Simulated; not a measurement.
# Ce4O2I6, PBE: a self-consistent calculation at fixed positions

Program: an electronic-structure code (development build), plane waves with its own PAW datasets. The cell is a known structure type with other elements put in, then strained and with its atoms displaced. It was generated, and needn't be a real material.

## Input

Lengths are in Å, energies in eV and positions fractional. Keys for the starting density, mixing and convergence are left out.

```yaml
crystal:
  lattice:
    - [-0.020779, 0.047432, 6.873592]
    - [7.744931, -3.768373, 3.387163]
    - [7.814887, 3.865455, -3.433198]
  atoms:
    - { symbol: Ce, position: [0.190179, 0.913307, 0.267958] }
    - { symbol: Ce, position: [0.831244, 0.060517, 0.736032] }
    - { symbol: Ce, position: [0.358304, 0.266479, 0.937933] }
    - { symbol: Ce, position: [0.654613, 0.706096, 0.061341] }
    - { symbol: O, position: [0.246886, 0.006478, 0.005238] }
    - { symbol: O, position: [0.747191, 0.013764, 0.002218] }
    - { symbol: I, position: [0.719179, 0.508292, 0.503032] }
    - { symbol: I, position: [0.328321, 0.465733, 0.547806] }
    - { symbol: I, position: [0.340289, 0.968605, 0.635752] }
    - { symbol: I, position: [0.652156, 0.02029, 0.355682] }
    - { symbol: I, position: [0.217411, 0.624887, 0.009255] }
    - { symbol: I, position: [0.819509, 0.382342, 0.019942] }
kpoints:
  mp_grid: { grid: [4, 3, 3], shift: [0.5, 0.5, 0.5] }
magnetization:
  spin_polarized: false
scf:
  occupations: { method: fermi_dirac }
  lower_state_search: "off"
hamiltonian:
  pseudopotentials: { kind: paw }
  xc: pbe
basis:
  ecutwfc: 420
```

## Result

- Free energy: -72527.7244 eV per cell, -6043.9770 eV per atom (its zero depends on the PAW datasets)
- Energy extrapolated to zero smearing: -72526.9016 eV per cell
- Valence electrons: 162
- k-points at the start of the run: 18
- Spin: not polarised

Electrons near each atom are the smooth valence density's integral over a sphere (radii in Å: Ce 1.40, O 0.95, I 1.40). The spheres may overlap, only waves up to 11 Å⁻¹ are summed, and the values aren't ionic charges.

| Atom | Electrons |
|---|---|
| Ce 1 | 9.27 |
| Ce 2 | 9.28 |
| Ce 3 | 9.29 |
| Ce 4 | 9.31 |
| O 5 | 5.51 |
| O 6 | 5.52 |
| I 7 | 15.19 |
| I 8 | 15.20 |
| I 9 | 15.15 |
| I 10 | 15.17 |
| I 11 | 15.17 |
| I 12 | 15.16 |

Long-wave Fourier components of the smooth valence density, as its integral over the cell times exp(-iG·r), in electrons:

| h k l | d, Å | Re | Im |
|---|---|---|---|
| 0 1 1 | 7.779 | 7.32 | -1.41 |
| 0 0 1 | 6.922 | 8.73 | 1.30 |
| 0 1 0 | 6.852 | 3.13 | -0.55 |
| 1 0 -1 | 6.301 | 6.00 | -0.29 |
| 1 1 0 | 6.273 | 8.74 | -3.30 |
| 1 0 0 | 5.157 | -19.0 | -0.05 |
| 1 1 -1 | 5.087 | 2.25 | -1.22 |
| 0 1 2 | 4.324 | -40.6 | 8.89 |
| 1 1 1 | 4.306 | 3.60 | 1.10 |
| 1 -1 -1 | 4.291 | -10.7 | -2.48 |
| 1 0 -2 | 4.283 | 6.34 | 0.47 |
| 0 2 1 | 4.273 | -38.5 | -5.02 |
| 1 2 0 | 4.232 | -6.01 | 6.16 |
| 1 -1 -2 | 4.152 | 6.99 | -3.23 |

This state isn't known to be the ground state.
